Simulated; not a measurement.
# Pd6Ta2, r2SCAN: a self-consistent calculation at fixed positions

Program: an electronic-structure code (development build), plane waves with its own PAW datasets. The cell is strained, with displaced atoms. It was generated, and needn't be a real material.

## Input

Lengths are in Å, energies in eV and positions fractional. Keys for the starting density, mixing and convergence are left out.

```yaml
crystal:
  lattice:
    - [-2.006301, 5.776829, 3.868234]
    - [3.8945, -0.02554, -0.020174]
    - [1.955221, 1.94391, -3.919777]
  atoms:
    - { symbol: Pd, position: [0.391818, 0.271609, 0.841283] }
    - { symbol: Pd, position: [0.8944, 0.286447, 0.366186] }
    - { symbol: Pd, position: [0.115351, 0.742019, 0.69722] }
    - { symbol: Pd, position: [0.586353, 0.748762, 0.10487] }
    - { symbol: Ta, position: [0.962412, 0.983328, 0.963723] }
    - { symbol: Ta, position: [0.519618, 0.004714, 0.529863] }
    - { symbol: Pd, position: [0.268338, 0.514491, 0.301802] }
    - { symbol: Pd, position: [0.746981, 0.572308, 0.701892] }
kpoints:
  mp_grid: { grid: [3, 5, 4], shift: [0.0, 0.0, 0.5] }
magnetization:
  spin_polarized: false
scf:
  occupations: { method: fermi_dirac }
  lower_state_search: "off"
hamiltonian:
  pseudopotentials: { kind: paw }
  xc: r2scan
basis:
  ecutwfc: 500
```

## Result

- Free energy: -61803.9311 eV per cell, -7725.4914 eV per atom (its zero depends on the PAW datasets)
- Energy extrapolated to zero smearing: -61803.8783 eV per cell
- Valence electrons: 134
- k-points at the start of the run: 30
- Spin: not polarised

Electrons near each atom are the smooth valence density's integral over a sphere (radii in Å: Pd 1.40, Ta 1.40). The spheres may overlap, only waves up to 11 Å⁻¹ are summed, and the values aren't ionic charges.

| Atom | Electrons |
|---|---|
| Pd 1 | 17.82 |
| Pd 2 | 17.67 |
| Pd 3 | 17.67 |
| Pd 4 | 17.80 |
| Ta 5 | 11.32 |
| Ta 6 | 11.43 |
| Pd 7 | 17.69 |
| Pd 8 | 17.92 |

Long-wave Fourier components of the smooth valence density, as the integral over the cell of the density times exp(-iG·r), in electrons:

| h k l | d, Å | Re | Im |
|---|---|---|---|
| 1 0 0 | 6.881 | -4.05 | 1.44 |
| 0 0 1 | 4.337 | -4.08 | 10.1 |
| 1 0 -1 | 3.896 | -8.87 | -2.00 |
| 1 -1 -1 | 3.498 | -18.9 | -7.38 |
| 1 0 1 | 3.478 | -9.13 | 0.80 |
| 0 1 0 | 3.469 | -14.8 | 7.89 |
| 2 0 0 | 3.440 | 2.04 | 4.98 |
| 1 -1 0 | 3.408 | 3.17 | 4.16 |
| 0 1 1 | 3.387 | 1.21 | 10.7 |
| 2 -1 -1 | 2.905 | 0.13 | 3.20 |
| 2 0 -1 | 2.877 | 3.58 | -2.21 |
| 1 1 0 | 2.858 | -2.56 | 2.39 |
| 2 -1 0 | 2.760 | -10.7 | -0.35 |
| 1 1 1 | 2.723 | -10.9 | -2.60 |

This state isn't known to be the ground state.
